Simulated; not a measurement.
# Cl8WLi6, a composed functional: a self-consistent calculation at fixed positions

Program: an electronic-structure code (development build), plane waves with its own PAW datasets. The cell is a known structure type with other elements put in, then strained and with its atoms displaced. It was generated, and needn't be a real material.

## Input

Lengths are in Å, energies in eV and positions fractional. Keys for the starting density, mixing and convergence are left out.

```yaml
crystal:
  lattice:
    - [-0.026293, 5.023185, 5.061359]
    - [5.300083, -0.114065, 5.149131]
    - [5.286908, 5.097782, -0.100889]
  atoms:
    - { symbol: Cl, position: [0.258017, 0.250824, 0.245041] }
    - { symbol: Cl, position: [0.75116, 0.755118, 0.748494] }
    - { symbol: W, position: [0.99446, 0.004177, 0.998189] }
    - { symbol: Li, position: [0.507563, 0.992238, 0.005469] }
    - { symbol: Li, position: [0.502144, 0.005511, 0.501805] }
    - { symbol: Li, position: [0.993189, 0.500844, 0.510544] }
    - { symbol: Li, position: [0.00601, 0.493709, 0.997338] }
    - { symbol: Li, position: [0.494656, 0.502957, 0.999847] }
    - { symbol: Li, position: [0.010122, 0.993892, 0.500645] }
    - { symbol: Cl, position: [0.753423, 0.243687, 0.249596] }
    - { symbol: Cl, position: [0.239893, 0.758472, 0.253256] }
    - { symbol: Cl, position: [0.249849, 0.746041, 0.753265] }
    - { symbol: Cl, position: [0.744899, 0.237654, 0.766112] }
    - { symbol: Cl, position: [0.248147, 0.235703, 0.760809] }
    - { symbol: Cl, position: [0.754372, 0.761523, 0.237699] }
kpoints:
  mp_grid: { grid: [3, 3, 3], shift: [0.5, 0.5, 0.0] }
magnetization:
  spin_polarized: false
scf:
  occupations: { method: gaussian, width: 0.073 }
  lower_state_search: "off"
hamiltonian:
  pseudopotentials: { kind: paw }
  xc: { exchange: { b88: 0.72, pbe: 0.28 }, correlation: vwn5 }
basis:
  ecutwfc: 420
```

## Result

- Free energy: -20569.7016 eV per cell, -1371.3134 eV per atom (its zero depends on the PAW datasets)
- Energy extrapolated to zero smearing: -20569.6717 eV per cell
- Valence electrons: 88
- k-points at the start of the run: 14
- Spin: not polarised

Electrons near each atom are the smooth valence density's integral over a sphere (radii in Å: Cl 1.28, W 1.40, Li 1.40). The spheres may overlap, only waves up to 11 Å⁻¹ are summed, and the values aren't ionic charges.

| Atom | Electrons |
|---|---|
| Cl 1 | 6.31 |
| Cl 2 | 6.31 |
| W 3 | 12.31 |
| Li 4 | 2.65 |
| Li 5 | 2.58 |
| Li 6 | 2.51 |
| Li 7 | 2.57 |
| Li 8 | 2.57 |
| Li 9 | 2.58 |
| Cl 10 | 6.30 |
| Cl 11 | 6.31 |
| Cl 12 | 6.29 |
| Cl 13 | 6.33 |
| Cl 14 | 6.32 |
| Cl 15 | 6.33 |

Long-wave Fourier components of the smooth valence density, as its integral over the cell times exp(-iG·r), in electrons:

| h k l | d, Å | Re | Im |
|---|---|---|---|
| 0 1 0 | 6.079 | 13.7 | -0.19 |
| 0 0 1 | 6.059 | 13.3 | 0.25 |
| 1 0 0 | 5.939 | 11.9 | 0.33 |
| 1 1 1 | 5.899 | 11.8 | 0.17 |
| 0 1 1 | 5.306 | 6.37 | -1.06 |
| 1 1 0 | 5.153 | 6.37 | 1.55 |
| 1 0 1 | 5.115 | 6.31 | 0.72 |
| 1 0 -1 | 3.702 | 5.04 | 0.61 |
| 0 1 -1 | 3.699 | 5.23 | -0.78 |
| 1 -1 0 | 3.697 | 5.06 | 0.49 |
| 1 2 1 | 3.692 | 5.05 | -0.97 |
| 1 1 2 | 3.669 | 5.03 | 1.23 |
| 2 1 1 | 3.565 | 4.85 | -0.25 |
| 0 2 1 | 3.196 | 8.80 | 0.04 |

This state isn't known to be the ground state.
